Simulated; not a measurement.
# FeCrF6, PBE with spin-orbit coupling: a self-consistent calculation at fixed positions

Program: an electronic-structure code (development build), plane waves with its own PAW datasets. The cell is a known structure type with other elements put in, then strained and with its atoms displaced. It was generated, and needn't be a real material.

## Input

Lengths are in Å, energies in eV and positions fractional. Keys for the starting density, mixing and convergence are left out.

```yaml
crystal:
  lattice:
    - [2.501799, 4.287047, -0.03536]
    - [-2.482486, 4.275897, 0.023812]
    - [-0.060449, -2.860401, 4.572572]
  atoms:
    - { symbol: Fe, position: [0.575348, 0.488409, 0.503991], spin: 4, spin_axis: [-0.98907, 0.14394, 0.03186] }
    - { symbol: Cr, position: [0.978299, 0.007424, 0.974758], spin: 3, spin_axis: [-0.98907, 0.14394, 0.03186] }
    - { symbol: F, position: [0.253369, 0.650494, 0.788698] }
    - { symbol: F, position: [0.927537, 0.266628, 0.79379] }
    - { symbol: F, position: [0.604917, 0.976776, 0.781083] }
    - { symbol: F, position: [0.796184, 0.382066, 0.225713] }
    - { symbol: F, position: [0.060084, 0.786548, 0.239842] }
    - { symbol: F, position: [0.368293, 0.044103, 0.189739] }
kpoints:
  mp_grid: { grid: [5, 5, 4], shift: [0.5, 0.0, 0.5] }
magnetization:
  noncollinear: true
  spin_orbit: true
scf:
  occupations: { method: fermi_dirac }
hamiltonian:
  pseudopotentials: { kind: paw_fr }
  xc: pbe
basis:
  ecutwfc: 420
```

## Result

- Free energy: -12709.2459 eV per cell, -1588.6557 eV per atom (its zero depends on the PAW datasets)
- Energy extrapolated to zero smearing: -12709.1689 eV per cell
- Valence electrons: 72
- k-points at the start of the run: 100
- Spin: spinor wavefunctions
- Total spin moment of the cell: about (-0.7, 0.2, -1.9) μB

Electrons near each atom are the smooth valence density's integral over a sphere (radii in Å: Fe 1.40, Cr 1.40, F 0.96). The spheres may overlap, only waves up to 11 Å⁻¹ are summed, and the values aren't ionic charges. The spin moments are the program's own, under a smooth weight round each atom that overlaps its neighbours', so an atom can show some of a neighbour's spin and they needn't add up to the total.

| Atom | Electrons | Spin moment (x, y, z), μB |
|---|---|---|
| Fe 1 | 14.93 | -1.27, 0.44, -3.40 |
| Cr 2 | 15.71 | 0.66, -0.24, 1.79 |
| F 3 | 6.72 | 0.04, -0.01, 0.11 |
| F 4 | 6.76 | -0.02, 0.01, -0.06 |
| F 5 | 6.77 | 0.06, -0.02, 0.16 |
| F 6 | 6.74 | -0.02, 0.01, -0.04 |
| F 7 | 6.67 | 0.01, -0.01, 0.03 |
| F 8 | 6.73 | 0.04, -0.02, 0.12 |

Long-wave Fourier components of the smooth valence density, as its integral over the cell times exp(-iG·r), in electrons:

| h k l | d, Å | Re | Im |
|---|---|---|---|
| 0 0 1 | 4.568 | 6.04 | 1.99 |
| 0 1 0 | 4.124 | 2.64 | -1.45 |
| 1 0 0 | 4.091 | 3.17 | 6.58 |
| 1 1 -1 | 4.090 | 2.50 | 1.64 |
| 1 0 -1 | 3.688 | 21.8 | -3.37 |
| 1 1 0 | 3.627 | 24.0 | -6.68 |
| 0 1 -1 | 3.610 | 23.2 | -1.38 |
| 0 1 1 | 2.704 | 20.9 | 0.04 |
| 1 1 -2 | 2.678 | 17.7 | -7.32 |
| 1 0 1 | 2.655 | 16.1 | -5.93 |
| 1 -1 0 | 2.492 | -0.38 | -4.86 |
| 2 1 -1 | 2.482 | -1.48 | -5.88 |
| 1 2 -1 | 2.472 | 9.69 | -2.15 |
| 1 0 -2 | 2.337 | -3.37 | 0.30 |

This state isn't known to be the ground state.
